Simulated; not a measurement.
# WC, PBE: a self-consistent calculation at fixed positions

Program: an electronic-structure code (development build), plane waves with its own PAW datasets. The cell matches entry 2100642 of the Crystallography Open Database, at 1.036 times its volume per atom.

## Input

Lengths are in Å, energies in eV and positions fractional. Keys for the starting density, mixing and convergence are left out.

```yaml
crystal:
  lattice:
    - [2.930145, 0.0, 0.0]
    - [-1.465073, 2.537581, 0.0]
    - [0.0, 0.0, 2.872372]
  atoms:
    - { symbol: W, position: [0.0, 0.0, 0.0] }
    - { symbol: C, position: [0.6667, 0.3333, 0.5] }
kpoints:
  mp_grid: { grid: [7, 7, 6], shift: [0.0, 0.0, 0.5] }
magnetization:
  spin_polarized: false
scf:
  occupations: { method: fermi_dirac }
  lower_state_search: "off"
hamiltonian:
  pseudopotentials: { kind: paw }
  xc: pbe
basis:
  ecutwfc: 420
```

## Result

- Free energy: -10636.0601 eV per cell, -5318.0301 eV per atom (its zero depends on the PAW datasets)
- Energy extrapolated to zero smearing: -10636.0550 eV per cell
- Valence electrons: 18
- k-points at the start of the run: 48
- Spin: not polarised

Electrons near each atom are the smooth valence density's integral over a sphere (radii in Å: W 1.40, C 1.06). The spheres may overlap, only waves up to 11 Å⁻¹ are summed, and the values aren't ionic charges.

| Atom | Electrons |
|---|---|
| W 1 | 12.87 |
| C 2 | 4.03 |

Long-wave Fourier components of the smooth valence density, as its integral over the cell times exp(-iG·r), in electrons:

| h k l | d, Å | Re | Im |
|---|---|---|---|
| 0 0 1 | 2.872 | 4.68 | 0.00 |
| 0 1 0 | 2.538 | 4.90 | -1.63 |
| 1 0 0 | 2.538 | 4.90 | 1.63 |
| 1 -1 0 | 2.538 | 4.90 | -1.63 |
| 0 1 1 | 1.902 | 4.00 | 0.94 |
| 0 1 -1 | 1.902 | 4.00 | 0.94 |
| 1 0 1 | 1.902 | 4.00 | -0.94 |
| 1 0 -1 | 1.902 | 4.00 | -0.94 |
| 1 -1 1 | 1.902 | 4.00 | 0.94 |
| 1 -1 -1 | 1.902 | 4.00 | 0.94 |
| 1 1 0 | 1.465 | 2.12 | 0.00 |
| 1 -2 0 | 1.465 | 2.12 | 0.00 |
| 2 -1 0 | 1.465 | 2.12 | 0.00 |
| 0 0 2 | 1.436 | 1.95 | 0.00 |

This state isn't known to be the ground state.
